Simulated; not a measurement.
# I4C2H4, r2SCAN with spin-orbit coupling: a self-consistent calculation at fixed positions

Program: an electronic-structure code (development build), plane waves with its own PAW datasets. The cell is strained, with displaced atoms. It was generated, and needn't be a real material.

## Input

Lengths are in Å, energies in eV and positions fractional. Keys for the starting density, mixing and convergence are left out.

```yaml
crystal:
  lattice:
    - [0.000185, -6.701263, 2.380524]
    - [3.768264, 0.021661, 2.440473]
    - [-3.763866, 0.062937, 7.314643]
  atoms:
    - { symbol: I, position: [0.726802, 0.67636, 0.704926] }
    - { symbol: I, position: [0.725983, 0.23092, 0.178282] }
    - { symbol: I, position: [0.270245, 0.060825, 0.047721] }
    - { symbol: I, position: [0.264174, 0.565581, 0.56032] }
    - { symbol: C, position: [0.036037, 0.477797, 0.472936] }
    - { symbol: C, position: [0.978783, 0.032086, 0.002822] }
    - { symbol: H, position: [0.011504, 0.625617, 0.371564] }
    - { symbol: H, position: [0.989461, 0.070988, 0.89329] }
    - { symbol: H, position: [0.005178, 0.291251, 0.503045] }
    - { symbol: H, position: [0.005207, 0.763385, 0.983041] }
kpoints:
  mp_grid: { grid: [3, 4, 3], shift: [0.5, 0.5, 0.5] }
magnetization:
  noncollinear: true
  spin_orbit: true
scf:
  occupations: { method: fermi_dirac }
hamiltonian:
  pseudopotentials: { kind: paw_fr }
  xc: r2scan
basis:
  ecutwfc: 500
```

## Result

- Free energy: -30627.2518 eV per cell, -3062.7252 eV per atom (its zero depends on the PAW datasets)
- Energy extrapolated to zero smearing: -30627.2518 eV per cell
- Valence electrons: 80
- k-points at the start of the run: 18
- Spin: spinor wavefunctions, with every site's spin moment under 0.01 μB

Electrons near each atom are the smooth valence density's integral over a sphere (radii in Å: I 1.40, C 1.06, H 0.66). The spheres may overlap, only waves up to 11 Å⁻¹ are summed, and the values aren't ionic charges.

| Atom | Electrons |
|---|---|
| I 1 | 15.01 |
| I 2 | 15.14 |
| I 3 | 15.06 |
| I 4 | 15.16 |
| C 5 | 4.29 |
| C 6 | 4.27 |
| H 7 | 0.91 |
| H 8 | 1.19 |
| H 9 | 1.16 |
| H 10 | 0.74 |

Long-wave Fourier components of the smooth valence density, as its integral over the cell times exp(-iG·r), in electrons:

| h k l | d, Å | Re | Im |
|---|---|---|---|
| 0 0 1 | 7.862 | 2.99 | 1.50 |
| 1 0 0 | 6.722 | 2.76 | -0.47 |
| 1 0 1 | 6.001 | -0.77 | 2.55 |
| 1 0 -1 | 4.524 | -0.55 | 3.39 |
| 0 1 0 | 4.413 | -4.09 | -1.71 |
| 1 1 0 | 3.985 | 1.68 | -3.36 |
| 0 1 1 | 3.934 | 5.96 | -29.4 |
| 0 0 2 | 3.931 | 8.20 | -29.0 |
| 1 1 1 | 3.902 | 6.68 | -31.3 |
| 1 0 2 | 3.899 | 8.57 | -30.3 |
| 0 1 -1 | 3.767 | 52.7 | -3.64 |
| 2 0 1 | 3.458 | -1.65 | 0.36 |
| 1 -1 0 | 3.450 | -1.27 | -2.42 |
| 2 0 0 | 3.361 | -35.5 | -2.22 |

This state isn't known to be the ground state.
